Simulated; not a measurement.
# Te4Sc4, a composed functional: a self-consistent calculation at fixed positions

Program: an electronic-structure code (development build), plane waves with its own PAW datasets. The cell is strained, with displaced atoms. It was generated, and needn't be a real material.

## Input

Lengths are in Å, energies in eV and positions fractional. Keys for the starting density, mixing and convergence are left out.

```yaml
crystal:
  lattice:
    - [4.05265, 0.019154, 0.06681]
    - [-2.009737, 3.629337, -0.008499]
    - [0.221813, 0.09548, 13.530828]
  atoms:
    - { symbol: Te, position: [0.314519, 0.635674, 0.253516] }
    - { symbol: Te, position: [0.673485, 0.361655, 0.746272] }
    - { symbol: Te, position: [0.01682, 0.003682, 0.002534] }
    - { symbol: Te, position: [0.005658, 0.996245, 0.493478] }
    - { symbol: Sc, position: [0.308296, 0.650196, 0.629893] }
    - { symbol: Sc, position: [0.670249, 0.321223, 0.113818] }
    - { symbol: Sc, position: [0.379764, 0.689965, 0.881847] }
    - { symbol: Sc, position: [0.686929, 0.334332, 0.377039] }
kpoints:
  mp_grid: { grid: [3, 3, 1], shift: [0, 0, 0] }
magnetization:
  spin_polarized: false
scf:
  occupations: { method: fermi_dirac }
hamiltonian:
  pseudopotentials: { kind: paw }
  xc: { exchange: pbesol, correlation: pbesol, exx: { coeff: 0.294 } }
basis:
  ecutwfc: 420
```

## Result

The hybrid ran on the mesh above. Its free energy and density were then corrected to a 5×5×2 mesh, by adding the change that a PBEsol run showed between the two meshes.

- Free energy: -36216.8870 eV per cell, -4527.1109 eV per atom (its zero depends on the PAW datasets)
- Valence electrons: 108
- k-points at the start of the run: 5
- Spin: not polarised

Electrons near each atom are the smooth valence density's integral over a sphere (radii in Å: Te 1.40, Sc 1.40). The spheres may overlap, only waves up to 11 Å⁻¹ are summed, and the values aren't ionic charges.

| Atom | Electrons |
|---|---|
| Te 1 | 14.29 |
| Te 2 | 14.33 |
| Te 3 | 14.38 |
| Te 4 | 14.33 |
| Sc 5 | 9.49 |
| Sc 6 | 9.49 |
| Sc 7 | 9.47 |
| Sc 8 | 9.53 |

Long-wave Fourier components of the smooth valence density, as its integral over the cell times exp(-iG·r), in electrons:

| h k l | d, Å | Re | Im |
|---|---|---|---|
| 0 0 1 | 13.524 | 0.27 | -0.34 |
| 0 0 2 | 6.762 | 1.76 | 0.75 |
| 0 0 3 | 4.508 | 4.22 | -3.30 |
| 0 1 0 | 3.639 | -6.18 | -0.30 |
| 1 0 0 | 3.553 | -1.67 | -0.57 |
| 1 -1 0 | 3.526 | -2.21 | -0.67 |
| 0 1 1 | 3.526 | 0.65 | -0.76 |
| 0 1 -1 | 3.502 | 2.33 | 0.76 |
| 1 0 1 | 3.467 | -5.10 | -2.32 |
| 1 -1 1 | 3.430 | 3.74 | 1.33 |
| 1 0 -1 | 3.407 | 0.02 | 2.70 |
| 1 -1 -1 | 3.394 | -2.09 | -0.79 |
| 0 0 4 | 3.381 | 14.4 | 1.58 |
| 0 1 2 | 3.223 | 30.9 | 0.75 |

This state isn't known to be the ground state.
